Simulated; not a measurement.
# Cu2Sc2O4, PBE +U: a self-consistent calculation at fixed positions

Program: an electronic-structure code (development build), plane waves with its own PAW datasets. The cell matches entry 4000161 of the Crystallography Open Database, at 1.022 times its volume per atom.

## Input

Lengths are in Å, energies in eV and positions fractional. Keys for the starting density, mixing and convergence are left out.

```yaml
crystal:
  lattice:
    - [3.2408113, 0.0, 0.0]
    - [-1.62040565, 2.80662136, 0.0]
    - [0.0, 0.0, 11.48834517]
  atoms:
    - { symbol: Cu, position: [0.3333, 0.6667, 0.25] }
    - { symbol: Cu, position: [0.6666, 0.3333, 0.75] }
    - { symbol: Sc, position: [0.0, 0.0, 0.0] }
    - { symbol: Sc, position: [0.0, 0.0, 0.5] }
    - { symbol: O, position: [0.3333, 0.6667, 0.0895] }
    - { symbol: O, position: [0.6666, 0.3333, 0.5895] }
    - { symbol: O, position: [0.3333, 0.6667, 0.4105] }
    - { symbol: O, position: [0.6667, 0.3334, 0.9105] }
kpoints:
  mp_grid: { grid: [6, 6, 2], shift: [0.0, 0.0, 0.5] }
magnetization:
  spin_polarized: true
scf:
  occupations: { method: fermi_dirac }
hamiltonian:
  pseudopotentials: { kind: paw }
  xc: pbe
  hubbard:
    projectors: all-electron-ortho-atomic
    sites: [{ species: Cu, l: d, u_eff: 4.23 }]
basis:
  ecutwfc: 420
```

## Result

- Free energy: -19799.6360 eV per cell, -2474.9545 eV per atom (its zero depends on the PAW datasets)
- Energy extrapolated to zero smearing: -19799.6360 eV per cell
- Valence electrons: 84
- k-points at the start of the run: 36
- Spin: collinear, with every site's spin moment under 0.01 μB

Electrons near each atom are the smooth valence density's integral over a sphere (radii in Å: Cu 1.40, Sc 1.40, O 0.95). The spheres may overlap, only waves up to 11 Å⁻¹ are summed, and the values aren't ionic charges.

| Atom | Electrons |
|---|---|
| Cu 1 | 18.95 |
| Cu 2 | 18.95 |
| Sc 3 | 9.89 |
| Sc 4 | 9.89 |
| O 5 | 5.76 |
| O 6 | 5.76 |
| O 7 | 5.76 |
| O 8 | 5.76 |

Long-wave Fourier components of the smooth valence density, as its integral over the cell times exp(-iG·r), in electrons:

| h k l | d, Å | Re | Im |
|---|---|---|---|
| 0 0 2 | 5.744 | -7.14 | 0.00 |
| 0 0 4 | 2.872 | 29.9 | 0.00 |
| 1 0 0 | 2.807 | -10.9 | -0.01 |
| 1 -1 0 | 2.807 | -10.9 | -0.01 |
| 0 1 0 | 2.807 | -10.9 | 0.00 |
| 1 0 1 | 2.726 | -31.9 | -0.01 |
| 1 0 -1 | 2.726 | 31.9 | 0.01 |
| 1 -1 1 | 2.726 | 31.9 | 0.01 |
| 1 -1 -1 | 2.726 | -31.9 | -0.01 |
| 0 1 1 | 2.726 | 31.9 | 0.00 |
| 0 1 -1 | 2.726 | -31.9 | 0.00 |
| 1 0 2 | 2.522 | 20.7 | 0.01 |
| 1 0 -2 | 2.522 | 20.7 | 0.00 |
| 1 -1 2 | 2.522 | 20.7 | 0.00 |

This state isn't known to be the ground state.
